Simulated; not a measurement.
# Li5HoP2, r2SCAN: a self-consistent calculation at fixed positions

Program: an electronic-structure code (development build), plane waves with its own PAW datasets. The cell is a crystal's, with a point defect. It was generated, and needn't be a real material.

## Input

Lengths are in Å, energies in eV and positions fractional. Keys for the starting density, mixing and convergence are left out.

```yaml
crystal:
  lattice:
    - [4.591365, -0.00487, 0.048182]
    - [-2.2999, 3.948615, -0.041192]
    - [0.086103, -0.035286, 7.987447]
  atoms:
    - { symbol: Li, position: [0.001147, 0.994506, 0.263274] }
    - { symbol: Li, position: [0.97521, 0.943371, 0.76257] }
    - { symbol: Ho, position: [0.348183, 0.737193, 0.581847] }
    - { symbol: Li, position: [0.691161, 0.295768, 0.081127] }
    - { symbol: Li, position: [0.335935, 0.637535, 0.894249] }
    - { symbol: Li, position: [0.640595, 0.273101, 0.435574] }
    - { symbol: P, position: [0.33094, 0.683284, 0.274567] }
    - { symbol: P, position: [0.671525, 0.342733, 0.758859] }
kpoints:
  mp_grid: { grid: [5, 5, 3], shift: [0.5, 0.0, 0.5] }
magnetization:
  spin_polarized: false
scf:
  occupations: { method: fermi_dirac }
  lower_state_search: standard
hamiltonian:
  pseudopotentials: { kind: paw }
  xc: r2scan
basis:
  ecutwfc: 500
```

## Result

- Free energy: -13876.1649 eV per cell, -1734.5206 eV per atom (its zero depends on the PAW datasets)
- Energy extrapolated to zero smearing: -13875.9628 eV per cell
- Valence electrons: 46
- k-points at the start of the run: 38
- Spin: not polarised

Electrons near each atom are the smooth valence density's integral over a sphere (radii in Å: Li 1.40, Ho 1.40, P 1.39). The spheres may overlap, only waves up to 11 Å⁻¹ are summed, and the values aren't ionic charges.

| Atom | Electrons |
|---|---|
| Li 1 | 2.66 |
| Li 2 | 2.85 |
| Ho 3 | 19.16 |
| Li 4 | 2.50 |
| Li 5 | 2.65 |
| Li 6 | 2.80 |
| P 7 | 4.53 |
| P 8 | 4.53 |

Long-wave Fourier components of the smooth valence density, as its integral over the cell times exp(-iG·r), in electrons:

| h k l | d, Å | Re | Im |
|---|---|---|---|
| 0 0 1 | 7.986 | -15.5 | 8.86 |
| 0 0 2 | 3.993 | 1.35 | -9.91 |
| 1 -1 0 | 3.972 | -14.9 | 8.63 |
| 1 0 0 | 3.965 | -11.0 | -10.9 |
| 0 1 0 | 3.946 | -2.12 | 14.4 |
| 1 -1 1 | 3.589 | 7.03 | -11.7 |
| 1 0 1 | 3.571 | 11.1 | 6.02 |
| 0 1 -1 | 3.550 | 5.96 | -10.6 |
| 1 0 -1 | 3.531 | 3.45 | 14.1 |
| 0 1 1 | 3.526 | -6.52 | -13.6 |
| 1 -1 -1 | 3.524 | 12.0 | -2.61 |
| 1 -1 2 | 2.849 | -3.26 | 12.5 |
| 1 0 2 | 2.833 | -14.2 | 1.15 |
| 0 1 -2 | 2.819 | -12.4 | 3.92 |

This state isn't known to be the ground state.
